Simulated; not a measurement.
# HgCu2I4, r2SCAN: a self-consistent calculation at fixed positions

Program: an electronic-structure code (development build), plane waves with its own PAW datasets. The cell is a slab in vacuum. It was generated, and needn't be a real material.

## Input

Lengths are in Å, energies in eV and positions fractional. Keys for the starting density, mixing and convergence are left out.

```yaml
crystal:
  lattice:
    - [6.227853, 0.0, 0.0]
    - [-0.528678, -8.579846, 0.0]
    - [0.0, 0.0, 12.004953]
  atoms:
    - { symbol: Hg, position: [0.036641, 0.377055, 0.292196] }
    - { symbol: Cu, position: [0.506752, 0.646835, 0.096653] }
    - { symbol: Cu, position: [0.482292, 0.104902, 0.116214] }
    - { symbol: I, position: [0.226639, 0.630802, 0.29338] }
    - { symbol: I, position: [0.707681, 0.905956, 0.078502] }
    - { symbol: I, position: [0.318862, 0.089525, 0.269271] }
    - { symbol: I, position: [0.661366, 0.399571, 0.084529] }
kpoints:
  mp_grid: { grid: [3, 2, 1], shift: [0.5, 0.5, 0.0] }
magnetization:
  spin_polarized: false
scf:
  occupations: { method: fermi_dirac, width: 0.035 }
  lower_state_search: "off"
hamiltonian:
  pseudopotentials: { kind: paw }
  xc: r2scan
basis:
  ecutwfc: 500
```

## Result

- Free energy: -57200.7786 eV per cell, -8171.5398 eV per atom (its zero depends on the PAW datasets)
- Energy extrapolated to zero smearing: -57200.7786 eV per cell
- Valence electrons: 126
- k-points at the start of the run: 3
- Spin: not polarised

Electrons near each atom are the smooth valence density's integral over a sphere (radii in Å: Hg 1.40, Cu 1.40, I 1.40). The spheres may overlap, only waves up to 11 Å⁻¹ are summed, and the values aren't ionic charges.

| Atom | Electrons |
|---|---|
| Hg 1 | 18.58 |
| Cu 2 | 18.41 |
| Cu 3 | 19.03 |
| I 4 | 15.17 |
| I 5 | 15.20 |
| I 6 | 15.31 |
| I 7 | 15.14 |

Long-wave Fourier components of the smooth valence density, as the integral over the cell of the density times exp(-iG·r), in electrons:

| h k l | d, Å | Re | Im |
|---|---|---|---|
| 0 0 1 | 12.005 | 46.3 | -89.7 |
| 0 1 0 | 8.580 | -6.92 | -6.97 |
| 0 1 1 | 6.980 | -2.39 | 11.1 |
| 0 1 -1 | 6.980 | 16.0 | -2.07 |
| 1 0 0 | 6.216 | -33.8 | -6.35 |
| 0 0 2 | 6.003 | -18.6 | -39.0 |
| 1 0 1 | 5.520 | -59.4 | 43.2 |
| 1 0 -1 | 5.520 | -22.6 | 13.4 |
| 1 -1 0 | 5.188 | -16.5 | 8.63 |
| 0 1 2 | 4.918 | 9.66 | 0.76 |
| 0 1 -2 | 4.918 | 1.65 | 23.9 |
| 1 1 0 | 4.893 | -19.5 | -6.39 |
| 1 -1 1 | 4.762 | 13.8 | 15.2 |
| 1 -1 -1 | 4.762 | 1.80 | -20.1 |

This state isn't known to be the ground state.
